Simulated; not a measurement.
# Fe4O8Ag4, a composed functional: a self-consistent calculation at fixed positions

Program: an electronic-structure code (development build), plane waves with its own PAW datasets. The cell is a slab in vacuum. It was generated, and needn't be a real material.

## Input

Lengths are in Å, energies in eV and positions fractional. Keys for the starting density, mixing and convergence are left out.

```yaml
crystal:
  lattice:
    - [3.006629, 0.0, 0.0]
    - [-0.466361, 12.291477, 0.0]
    - [0.0, 0.0, 21.28626267]
  atoms:
    - { symbol: Fe, position: [0.088713, 0.995942, 0.39931857] }
    - { symbol: Fe, position: [0.611876, 0.011128, 0.51942621] }
    - { symbol: Fe, position: [0.068338, 0.498856, 0.40210023] }
    - { symbol: Fe, position: [0.624882, 0.510676, 0.52221436] }
    - { symbol: O, position: [0.588401, 0.090195, 0.43703705] }
    - { symbol: O, position: [0.145578, 0.094624, 0.55803536] }
    - { symbol: O, position: [0.106282, 0.589644, 0.47602051] }
    - { symbol: O, position: [0.617056, 0.598455, 0.60068143] }
    - { symbol: O, position: [0.608841, 0.41986, 0.43731275] }
    - { symbol: O, position: [0.125471, 0.43171, 0.56014367] }
    - { symbol: O, position: [0.083876, 0.920822, 0.47817033] }
    - { symbol: O, position: [0.625839, 0.934474, 0.59905512] }
    - { symbol: Ag, position: [0.589974, 0.258602, 0.43983752] }
    - { symbol: Ag, position: [0.106627, 0.261345, 0.55847389] }
    - { symbol: Ag, position: [0.094078, 0.756648, 0.47909214] }
    - { symbol: Ag, position: [0.633522, 0.75994, 0.60058477] }
kpoints:
  mp_grid: { grid: [6, 2, 1], shift: [0.0, 0.0, 0.0] }
magnetization:
  spin_polarized: false
scf:
  occupations: { method: fermi_dirac, width: 0.0423 }
  lower_state_search: "off"
hamiltonian:
  pseudopotentials: { kind: paw }
  xc: { exchange: pbe, correlation: pbe }
efield:
  axis: 3
  dipole_correction: true
basis:
  ecutwfc: 420
```

## Result

- Free energy: -52804.7685 eV per cell, -3300.2980 eV per atom (its zero depends on the PAW datasets)
- Energy extrapolated to zero smearing: -52804.6723 eV per cell
- Valence electrons: 188
- k-points at the start of the run: 8
- Spin: not polarised

Electrons near each atom are the smooth valence density's integral over a sphere (radii in Å: Fe 1.40, O 0.95, Ag 1.40). The spheres may overlap, only waves up to 11 Å⁻¹ are summed, and the values aren't ionic charges.

| Atom | Electrons |
|---|---|
| Fe 1 | 15.54 |
| Fe 2 | 16.11 |
| Fe 3 | 15.90 |
| Fe 4 | 16.09 |
| O 5 | 5.59 |
| O 6 | 5.53 |
| O 7 | 5.64 |
| O 8 | 5.43 |
| O 9 | 5.67 |
| O 10 | 5.54 |
| O 11 | 5.64 |
| O 12 | 5.39 |
| Ag 13 | 18.20 |
| Ag 14 | 18.08 |
| Ag 15 | 18.15 |
| Ag 16 | 18.07 |

Long-wave Fourier components of the smooth valence density, as its integral over the cell times exp(-iG·r), in electrons:

| h k l | d, Å | Re | Im |
|---|---|---|---|
| 0 0 1 | 21.286 | -170 | -0.77 |
| 0 1 0 | 12.291 | -0.26 | 0.23 |
| 0 1 1 | 10.644 | -10.7 | 1.49 |
| 0 1 -1 | 10.644 | 11.6 | 1.16 |
| 0 0 2 | 10.643 | 122 | 1.34 |
| 0 1 2 | 8.046 | 15.6 | -4.82 |
| 0 1 -2 | 8.046 | -17.3 | -4.21 |
| 0 0 3 | 7.095 | -60.6 | -1.62 |
| 0 2 0 | 6.146 | 12.6 | 1.87 |
| 0 1 3 | 6.145 | -12.0 | 6.23 |
| 0 1 -3 | 6.145 | 13.9 | 5.53 |
| 0 2 1 | 5.905 | -9.99 | -19.1 |
| 0 2 -1 | 5.905 | -11.2 | 16.4 |
| 0 2 2 | 5.322 | 4.53 | 26.3 |

This state isn't known to be the ground state.
